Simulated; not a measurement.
# Cu4BaAs2, r2SCAN: a self-consistent calculation at fixed positions

Program: an electronic-structure code (development build), plane waves with its own PAW datasets. The cell is strained, with displaced atoms. It was generated, and needn't be a real material.

## Input

Lengths are in Å, energies in eV and positions fractional. Keys for the starting density, mixing and convergence are left out.

```yaml
crystal:
  lattice:
    - [2.166597, 3.654112, 0.029788]
    - [-2.092757, 3.61148, -0.027979]
    - [0.086696, -2.419852, 8.060565]
  atoms:
    - { symbol: Cu, position: [0.136223, 0.10364, 0.42824] }
    - { symbol: Cu, position: [0.844099, 0.838593, 0.572124] }
    - { symbol: Cu, position: [0.386905, 0.458288, 0.310076] }
    - { symbol: Cu, position: [0.511975, 0.604546, 0.678776] }
    - { symbol: Ba, position: [0.99412, 0.062432, 0.979422] }
    - { symbol: As, position: [0.194967, 0.280019, 0.720989] }
    - { symbol: As, position: [0.706161, 0.865651, 0.281975] }
kpoints:
  mp_grid: { grid: [5, 5, 3], shift: [0.5, 0.5, 0.0] }
magnetization:
  spin_polarized: false
scf:
  occupations: { method: fermi_dirac }
  lower_state_search: "off"
hamiltonian:
  pseudopotentials: { kind: paw }
  xc: r2scan
basis:
  ecutwfc: 500
```

## Result

- Free energy: -42220.6966 eV per cell, -6031.5281 eV per atom (its zero depends on the PAW datasets)
- Energy extrapolated to zero smearing: -42220.6791 eV per cell
- Valence electrons: 116
- k-points at the start of the run: 38
- Spin: not polarised

Electrons near each atom are the smooth valence density's integral over a sphere (radii in Å: Cu 1.40, Ba 1.40, As 1.40). The spheres may overlap, only waves up to 11 Å⁻¹ are summed, and the values aren't ionic charges.

| Atom | Electrons |
|---|---|
| Cu 1 | 18.75 |
| Cu 2 | 18.71 |
| Cu 3 | 18.83 |
| Cu 4 | 18.70 |
| Ba 5 | 7.42 |
| As 6 | 14.40 |
| As 7 | 14.49 |

Long-wave Fourier components of the smooth valence density, as its integral over the cell times exp(-iG·r), in electrons:

| h k l | d, Å | Re | Im |
|---|---|---|---|
| 0 0 1 | 8.059 | -44.4 | 0.64 |
| 0 0 2 | 4.029 | -19.0 | 0.18 |
| 1 0 0 | 3.676 | -3.11 | -7.51 |
| 1 1 -1 | 3.592 | -10.3 | 0.14 |
| 0 1 0 | 3.588 | 2.75 | 4.92 |
| 1 0 -1 | 3.520 | -1.13 | -1.48 |
| 0 1 -1 | 3.509 | -1.59 | 0.30 |
| 1 1 0 | 3.479 | -1.92 | 2.68 |
| 1 0 1 | 3.193 | -2.82 | 5.31 |
| 1 1 -2 | 3.113 | 1.18 | -10.9 |
| 0 1 1 | 3.087 | -8.46 | -14.0 |
| 0 1 -2 | 2.942 | 7.79 | -5.92 |
| 1 0 -2 | 2.908 | 12.0 | 3.44 |
| 1 1 1 | 2.904 | 16.9 | -2.13 |

This state isn't known to be the ground state.
